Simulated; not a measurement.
# Zr3In, PBE0: a self-consistent calculation at fixed positions

Program: an electronic-structure code (development build), plane waves with its own PAW datasets. The cell is strained, with displaced atoms. It was generated, and needn't be a real material.

## Input

Lengths are in Å, energies in eV and positions fractional. Keys for the starting density, mixing and convergence are left out.

```yaml
crystal:
  lattice:
    - [4.595642, 0.005332, -0.050008]
    - [0.005332, 4.606422, -0.015449]
    - [-0.050008, -0.015449, 4.618166]
  atoms:
    - { symbol: Zr, position: [0.006098, 0.450142, 0.554856] }
    - { symbol: Zr, position: [0.519937, 0.985455, 0.51429] }
    - { symbol: Zr, position: [0.457414, 0.511562, 0.011401] }
    - { symbol: In, position: [0.013071, 0.025231, 0.01115] }
kpoints:
  mp_grid: { grid: [2, 2, 2], shift: [0, 0, 0] }
magnetization:
  spin_polarized: false
scf:
  occupations: { method: fermi_dirac }
hamiltonian:
  pseudopotentials: { kind: paw }
  xc: pbe0
basis:
  ecutwfc: 420
```

## Result

The hybrid ran on the mesh above. Its free energy and density were then corrected to a 4×4×4 mesh, by adding the change that a PBE run showed between the two meshes.

- Free energy: -18158.4702 eV per cell, -4539.6175 eV per atom (its zero depends on the PAW datasets)
- Valence electrons: 49
- k-points at the start of the run: 8
- Spin: not polarised

Electrons near each atom are the smooth valence density's integral over a sphere (radii in Å: Zr 1.40, In 1.40). The spheres may overlap, only waves up to 11 Å⁻¹ are summed, and the values aren't ionic charges.

| Atom | Electrons |
|---|---|
| Zr 1 | 9.95 |
| Zr 2 | 9.88 |
| Zr 3 | 9.92 |
| In 4 | 11.59 |

Long-wave Fourier components of the smooth valence density, as its integral over the cell times exp(-iG·r), in electrons:

| h k l | d, Å | Re | Im |
|---|---|---|---|
| 0 0 1 | 4.617 | 1.95 | 2.43 |
| 0 1 0 | 4.606 | 1.72 | -2.89 |
| 1 0 0 | 4.595 | 1.81 | -2.40 |
| 1 0 -1 | 3.293 | 2.42 | -4.40 |
| 0 1 -1 | 3.272 | 0.49 | 2.10 |
| 1 1 0 | 3.257 | 1.71 | -2.19 |
| 0 1 1 | 3.250 | 1.67 | -1.15 |
| 1 -1 0 | 3.249 | 1.93 | 6.32 |
| 1 0 1 | 3.222 | 2.18 | -1.45 |
| 1 1 -1 | 2.687 | 20.7 | 3.39 |
| 1 -1 -1 | 2.671 | 21.3 | 2.33 |
| 1 -1 1 | 2.644 | 19.9 | -3.30 |
| 1 1 1 | 2.636 | 20.9 | -2.37 |
| 0 0 2 | 2.309 | 16.8 | -4.74 |

This state isn't known to be the ground state.
